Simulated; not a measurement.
# Cs2Cl4Tl2, Hartree-Fock: a self-consistent calculation at fixed positions

Program: an electronic-structure code (development build), plane waves with its own PAW datasets. The cell is a known structure type with other elements put in, at an estimated volume. It was generated, and needn't be a real material.

## Input

Lengths are in Å, energies in eV and positions fractional. Keys for the starting density, mixing and convergence are left out.

```yaml
crystal:
  lattice:
    - [4.534633, 0.0, 0.0]
    - [2.267317, -9.952948, 0.0]
    - [0.0, 0.0, -5.894318]
  atoms:
    - { symbol: Cs, position: [0.583, 0.834, 0.75] }
    - { symbol: Cs, position: [0.417, 0.166, 0.25] }
    - { symbol: Cl, position: [0.2199, 0.5602, 0.75] }
    - { symbol: Cl, position: [0.7801, 0.4398, 0.25] }
    - { symbol: Tl, position: [0.8001, 0.3998, 0.75] }
    - { symbol: Tl, position: [0.1999, 0.6002, 0.25] }
    - { symbol: Cl, position: [0.9295, 0.141, 0.75] }
    - { symbol: Cl, position: [0.0705, 0.859, 0.25] }
kpoints:
  mp_grid: { grid: [3, 1, 2], shift: [0, 0, 0] }
magnetization:
  spin_polarized: false
scf:
  occupations: { method: fermi_dirac }
hamiltonian:
  pseudopotentials: { kind: paw }
  xc: hf
basis:
  ecutwfc: 420
```

## Result

The hybrid ran on the mesh above. Its free energy and density were then corrected to a 4×2×3 mesh, by adding the change that a PBE run showed between the two meshes.

- Free energy: -38103.7145 eV per cell, -4762.9643 eV per atom (its zero depends on the PAW datasets)
- Valence electrons: 72
- k-points at the start of the run: 4
- Spin: not polarised

Electrons near each atom are the smooth valence density's integral over a sphere (radii in Å: Cs 1.40, Cl 1.28, Tl 1.40). The spheres may overlap, only waves up to 11 Å⁻¹ are summed, and the values aren't ionic charges.

| Atom | Electrons |
|---|---|
| Cs 1 | 6.66 |
| Cs 2 | 6.66 |
| Cl 3 | 6.35 |
| Cl 4 | 6.35 |
| Tl 5 | 11.29 |
| Tl 6 | 11.29 |
| Cl 7 | 6.30 |
| Cl 8 | 6.30 |

Long-wave Fourier components of the smooth valence density, as its integral over the cell times exp(-iG·r), in electrons:

| h k l | d, Å | Re | Im |
|---|---|---|---|
| 0 1 0 | 9.953 | -15.5 | 0.00 |
| 0 1 1 | 5.072 | 6.48 | 0.00 |
| 0 1 -1 | 5.072 | -6.48 | 0.00 |
| 0 2 0 | 4.976 | 6.52 | 0.00 |
| 1 0 0 | 4.421 | 8.52 | 0.00 |
| 1 1 0 | 4.421 | 8.52 | 0.00 |
| 0 2 1 | 3.803 | -8.13 | 0.00 |
| 0 2 -1 | 3.803 | 8.13 | 0.00 |
| 1 2 0 | 3.744 | -16.6 | 0.00 |
| 1 -1 0 | 3.744 | -16.6 | 0.00 |
| 1 0 1 | 3.537 | -14.5 | 0.00 |
| 1 0 -1 | 3.537 | 14.5 | 0.00 |
| 1 1 1 | 3.537 | 14.5 | 0.00 |
| 1 1 -1 | 3.537 | -14.5 | 0.00 |

This state isn't known to be the ground state.
